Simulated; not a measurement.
# Au8In4Bi2, PBE: a self-consistent calculation at fixed positions

Program: an electronic-structure code (development build), plane waves with its own PAW datasets. The cell is a known structure type with other elements put in, at an estimated volume. It was generated, and needn't be a real material.

## Input

Lengths are in Å, energies in eV and positions fractional. Keys for the starting density, mixing and convergence are left out.

```yaml
crystal:
  lattice:
    - [-4.366191, 4.366191, 4.088798]
    - [4.366191, -4.366191, 4.088798]
    - [4.366191, 4.366191, -4.088798]
  atoms:
    - { symbol: Au, position: [0.98644, 0.48644, 0.80394] }
    - { symbol: Au, position: [0.48644, 0.6825, 0.5] }
    - { symbol: Au, position: [0.6825, 0.1825, 0.19606] }
    - { symbol: Au, position: [0.1825, 0.98644, 0.5] }
    - { symbol: Au, position: [0.51356, 0.3175, 0.5] }
    - { symbol: Au, position: [0.01356, 0.51356, 0.19606] }
    - { symbol: Au, position: [0.8175, 0.01356, 0.5] }
    - { symbol: Au, position: [0.3175, 0.8175, 0.80394] }
    - { symbol: In, position: [0.641, 0.141, 0.782] }
    - { symbol: In, position: [0.141, 0.359, 0.5] }
    - { symbol: In, position: [0.359, 0.859, 0.218] }
    - { symbol: In, position: [0.859, 0.641, 0.5] }
    - { symbol: Bi, position: [0.25, 0.25, 0.0] }
    - { symbol: Bi, position: [0.75, 0.75, 0.0] }
kpoints:
  mp_grid: { grid: [3, 3, 3], shift: [0.5, 0.5, 0.5] }
magnetization:
  spin_polarized: false
scf:
  occupations: { method: fermi_dirac, width: 0.0199 }
  lower_state_search: "off"
hamiltonian:
  pseudopotentials: { kind: paw }
  xc: pbe
basis:
  ecutwfc: 420
```

## Result

- Free energy: -152379.9065 eV per cell, -10884.2790 eV per atom (its zero depends on the PAW datasets)
- Energy extrapolated to zero smearing: -152379.8987 eV per cell
- Valence electrons: 234
- k-points at the start of the run: 6
- Spin: not polarised

Electrons near each atom are the smooth valence density's integral over a sphere (radii in Å: Au 1.40, In 1.40, Bi 1.40). The spheres may overlap, only waves up to 11 Å⁻¹ are summed, and the values aren't ionic charges.

| Atom | Electrons |
|---|---|
| Au 1 | 17.90 |
| Au 2 | 17.90 |
| Au 3 | 17.90 |
| Au 4 | 17.90 |
| Au 5 | 17.90 |
| Au 6 | 17.90 |
| Au 7 | 17.90 |
| Au 8 | 17.90 |
| In 9 | 11.51 |
| In 10 | 11.51 |
| In 11 | 11.51 |
| In 12 | 11.51 |
| Bi 13 | 12.61 |
| Bi 14 | 12.61 |

Long-wave Fourier components of the smooth valence density, as its integral over the cell times exp(-iG·r), in electrons:

| h k l | d, Å | Re | Im |
|---|---|---|---|
| 0 0 1 | 6.175 | -37.5 | 0.00 |
| 1 -1 0 | 6.175 | -37.5 | 0.00 |
| 1 -1 1 | 4.366 | -26.1 | 0.00 |
| 1 -1 -1 | 4.366 | -26.1 | 0.00 |
| 1 1 -1 | 4.089 | -39.3 | 0.00 |
| 2 -1 -1 | 3.524 | 15.4 | 0.00 |
| 0 1 1 | 3.524 | -15.4 | 0.00 |
| 0 1 -2 | 3.524 | 15.4 | 0.00 |
| 1 0 1 | 3.524 | 15.4 | 0.00 |
| 1 0 -2 | 3.524 | -15.4 | 0.00 |
| 1 -2 0 | 3.524 | 15.4 | 0.00 |
| 1 -2 1 | 3.524 | -15.4 | 0.00 |
| 2 -1 0 | 3.524 | -15.4 | 0.00 |
| 0 2 -1 | 3.409 | -14.2 | 0.00 |

This state isn't known to be the ground state.
